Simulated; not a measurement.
# Pt3Cr, r2SCAN with spin-orbit coupling: a self-consistent calculation at fixed positions

Program: an electronic-structure code (development build), plane waves with its own PAW datasets. The cell is a crystal's, with a point defect. It was generated, and needn't be a real material.

## Input

Lengths are in Å, energies in eV and positions fractional. Keys for the starting density, mixing and convergence are left out.

```yaml
crystal:
  lattice:
    - [3.762629, 0.001154, 0.012935]
    - [0.001154, 3.750951, -0.014114]
    - [0.012935, -0.014114, 3.79636]
  atoms:
    - { symbol: Pt, position: [0.967076, 0.497808, 0.493577] }
    - { symbol: Pt, position: [0.497096, 0.008442, 0.522683] }
    - { symbol: Cr, position: [0.520196, 0.560537, 0.027427], spin: 3, spin_axis: [0.00341, -0.00372, 0.99999] }
    - { symbol: Pt, position: [0.034407, 0.95931, 0.036442] }
kpoints:
  mp_grid: { grid: [5, 5, 5], shift: [0.0, 0.5, 0.0] }
magnetization:
  noncollinear: true
  spin_orbit: true
scf:
  occupations: { method: fermi_dirac }
hamiltonian:
  pseudopotentials: { kind: paw_fr }
  xc: r2scan
basis:
  ecutwfc: 500
```

## Result

- Free energy: -40917.2553 eV per cell, -10229.3138 eV per atom (its zero depends on the PAW datasets)
- Energy extrapolated to zero smearing: -40917.1923 eV per cell
- Valence electrons: 68
- k-points at the start of the run: 125
- Spin: spinor wavefunctions
- Total spin moment of the cell: about (0.0, 0.0, 2.7) μB

Electrons near each atom are the smooth valence density's integral over a sphere (radii in Å: Pt 1.40, Cr 1.40). The spheres may overlap, only waves up to 11 Å⁻¹ are summed, and the values aren't ionic charges. The spin moments are the program's own, under a smooth weight round each atom that overlaps its neighbours', so an atom can show some of a neighbour's spin and they needn't add up to the total.

| Atom | Electrons | Spin moment (x, y, z), μB |
|---|---|---|
| Pt 1 | 17.50 | 0.00, 0.00, -0.01 |
| Pt 2 | 17.49 | 0.00, 0.00, 0.01 |
| Cr 3 | 13.93 | 0.01, -0.01, 2.47 |
| Pt 4 | 17.55 | 0.00, 0.00, 0.02 |

Long-wave Fourier components of the smooth valence density, as the integral over the cell of the density times exp(-iG·r), in electrons:

| h k l | d, Å | Re | Im |
|---|---|---|---|
| 0 0 1 | 3.796 | -2.62 | -3.47 |
| 1 0 0 | 3.763 | 1.74 | 1.01 |
| 0 1 0 | 3.751 | 2.55 | 6.40 |
| 1 0 1 | 2.682 | 0.71 | -5.20 |
| 0 1 -1 | 2.678 | 0.13 | 5.20 |
| 1 0 -1 | 2.663 | 1.03 | -0.34 |
| 0 1 1 | 2.658 | 2.45 | 7.22 |
| 1 1 0 | 2.657 | -1.86 | -5.61 |
| 1 -1 0 | 2.655 | -2.13 | -4.72 |
| 1 -1 1 | 2.186 | 27.3 | -2.98 |
| 1 1 -1 | 2.177 | 28.3 | 1.67 |
| 1 1 1 | 2.176 | 27.0 | -5.31 |
| 1 -1 -1 | 2.166 | 27.8 | 3.86 |
| 0 0 2 | 1.898 | 22.3 | -5.81 |

This state isn't known to be the ground state.
